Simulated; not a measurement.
# LuCd2O4, PBE: a self-consistent calculation at fixed positions

Program: an electronic-structure code (development build), plane waves with its own PAW datasets. The cell is a known structure type with other elements put in, at an estimated volume. It was generated, and needn't be a real material.

## Input

Lengths are in Å, energies in eV and positions fractional. Keys for the starting density, mixing and convergence are left out.

```yaml
crystal:
  lattice:
    - [3.771258, 0.0, 0.0]
    - [-1.885629, 3.266008, 0.0]
    - [0.0, -2.177335, 9.236512]
  atoms:
    - { symbol: Lu, position: [0.0, 0.0, 0.0] }
    - { symbol: Cd, position: [0.21518, 0.43036, 0.64554] }
    - { symbol: Cd, position: [0.78482, 0.56964, 0.35446] }
    - { symbol: O, position: [0.1281, 0.2562, 0.3843] }
    - { symbol: O, position: [0.8719, 0.7438, 0.6157] }
    - { symbol: O, position: [0.2926, 0.5852, 0.8778] }
    - { symbol: O, position: [0.7074, 0.4148, 0.1222] }
kpoints:
  mp_grid: { grid: [6, 6, 2], shift: [0.0, 0.5, 0.0] }
magnetization:
  spin_polarized: false
scf:
  occupations: { method: gaussian, width: 0.0146 }
  lower_state_search: "off"
hamiltonian:
  pseudopotentials: { kind: paw }
  xc: pbe
basis:
  ecutwfc: 420
```

## Result

- Free energy: -33512.2610 eV per cell, -4787.4659 eV per atom (its zero depends on the PAW datasets)
- Energy extrapolated to zero smearing: -33512.2599 eV per cell
- Valence electrons: 89
- k-points at the start of the run: 24
- Spin: not polarised

Electrons near each atom are the smooth valence density's integral over a sphere (radii in Å: Lu 1.40, Cd 1.40, O 0.95). The spheres may overlap, only waves up to 11 Å⁻¹ are summed, and the values aren't ionic charges.

| Atom | Electrons |
|---|---|
| Lu 1 | 22.64 |
| Cd 2 | 18.82 |
| Cd 3 | 18.82 |
| O 4 | 5.55 |
| O 5 | 5.55 |
| O 6 | 5.59 |
| O 7 | 5.59 |

Long-wave Fourier components of the smooth valence density, as its integral over the cell times exp(-iG·r), in electrons:

| h k l | d, Å | Re | Im |
|---|---|---|---|
| 0 0 1 | 9.236 | 0.15 | 0.00 |
| 0 0 2 | 4.618 | 13.9 | 0.00 |
| 0 1 -1 | 3.244 | 28.0 | 0.00 |
| 1 0 0 | 3.244 | 28.0 | 0.00 |
| 1 -1 0 | 3.244 | 28.0 | 0.00 |
| 0 1 0 | 3.179 | -16.1 | 0.00 |
| 1 0 -1 | 3.179 | -16.1 | 0.00 |
| 1 -1 1 | 3.179 | -16.1 | 0.00 |
| 0 0 3 | 3.079 | 41.7 | 0.00 |
| 0 1 -2 | 2.954 | 29.5 | 0.00 |
| 1 0 1 | 2.954 | 29.5 | 0.00 |
| 1 -1 -1 | 2.954 | 29.5 | 0.00 |
| 0 1 1 | 2.814 | 25.5 | 0.00 |
| 1 0 -2 | 2.814 | 25.5 | 0.00 |

This state isn't known to be the ground state.
